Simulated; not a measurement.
# YSi2Ir2, a composed functional: a self-consistent calculation at fixed positions

Program: an electronic-structure code (development build), plane waves with its own PAW datasets. The cell is a known structure type with other elements put in, at an estimated volume. It was generated, and needn't be a real material.

## Input

Lengths are in Å, energies in eV and positions fractional. Keys for the starting density, mixing and convergence are left out.

```yaml
crystal:
  lattice:
    - [0.0, 4.16983775, 0.0]
    - [4.16983775, 0.0, 0.0]
    - [2.08491938, 2.08491938, -4.917635]
  atoms:
    - { symbol: "Y", position: [0.0, 0.0, 0.0] }
    - { symbol: Si, position: [0.375, 0.375, 0.25] }
    - { symbol: Si, position: [0.625, 0.625, 0.75] }
    - { symbol: Ir, position: [0.75, 0.25, 0.5], spin: 1.0 }
    - { symbol: Ir, position: [0.25, 0.75, 0.5], spin: -1.0 }
kpoints:
  mp_grid: { grid: [3, 3, 2], shift: [0, 0, 0] }
magnetization:
  spin_polarized: true
scf:
  occupations: { method: cold, width: 0.034 }
hamiltonian:
  pseudopotentials: { kind: paw }
  xc: { preset: r2scan0, exx: 0.184 }
basis:
  ecutwfc: 500
```

## Result

The hybrid ran on the mesh above. Its free energy and density were then corrected to a 5×5×4 mesh, by adding the change that an r2SCAN run showed between the two meshes.

- Free energy: -29035.3111 eV per cell, -5807.0622 eV per atom (its zero depends on the PAW datasets)
- Valence electrons: 53
- k-points at the start of the run: 8
- Spin: collinear, with every site's spin moment under 0.01 μB

Electrons near each atom are the smooth valence density's integral over a sphere (radii in Å: Y 1.40, Si 1.40, Ir 1.40). The spheres may overlap, only waves up to 11 Å⁻¹ are summed, and the values aren't ionic charges.

| Atom | Electrons |
|---|---|
| Y 1 | 8.75 |
| Si 2 | 3.93 |
| Si 3 | 3.93 |
| Ir 4 | 16.24 |
| Ir 5 | 16.24 |

Long-wave Fourier components of the smooth valence density, as its integral over the cell times exp(-iG·r), in electrons:

| h k l | d, Å | Re | Im |
|---|---|---|---|
| 0 0 1 | 4.918 | -19.7 | 0.00 |
| 0 1 0 | 3.839 | 4.05 | 0.00 |
| 1 0 0 | 3.839 | 4.05 | 0.00 |
| 0 1 1 | 3.839 | 4.04 | 0.00 |
| 1 0 1 | 3.839 | 4.04 | 0.00 |
| 1 -1 0 | 2.949 | -12.6 | 0.00 |
| 1 1 1 | 2.949 | -12.7 | 0.00 |
| 0 1 2 | 2.577 | 5.10 | 0.00 |
| 0 1 -1 | 2.577 | 5.10 | 0.00 |
| 1 0 2 | 2.577 | 5.10 | 0.00 |
| 1 0 -1 | 2.577 | 5.10 | 0.00 |
| 1 1 0 | 2.529 | 20.5 | 0.00 |
| 1 -1 1 | 2.529 | 20.5 | 0.00 |
| 1 -1 -1 | 2.529 | 20.5 | 0.00 |

This state isn't known to be the ground state.
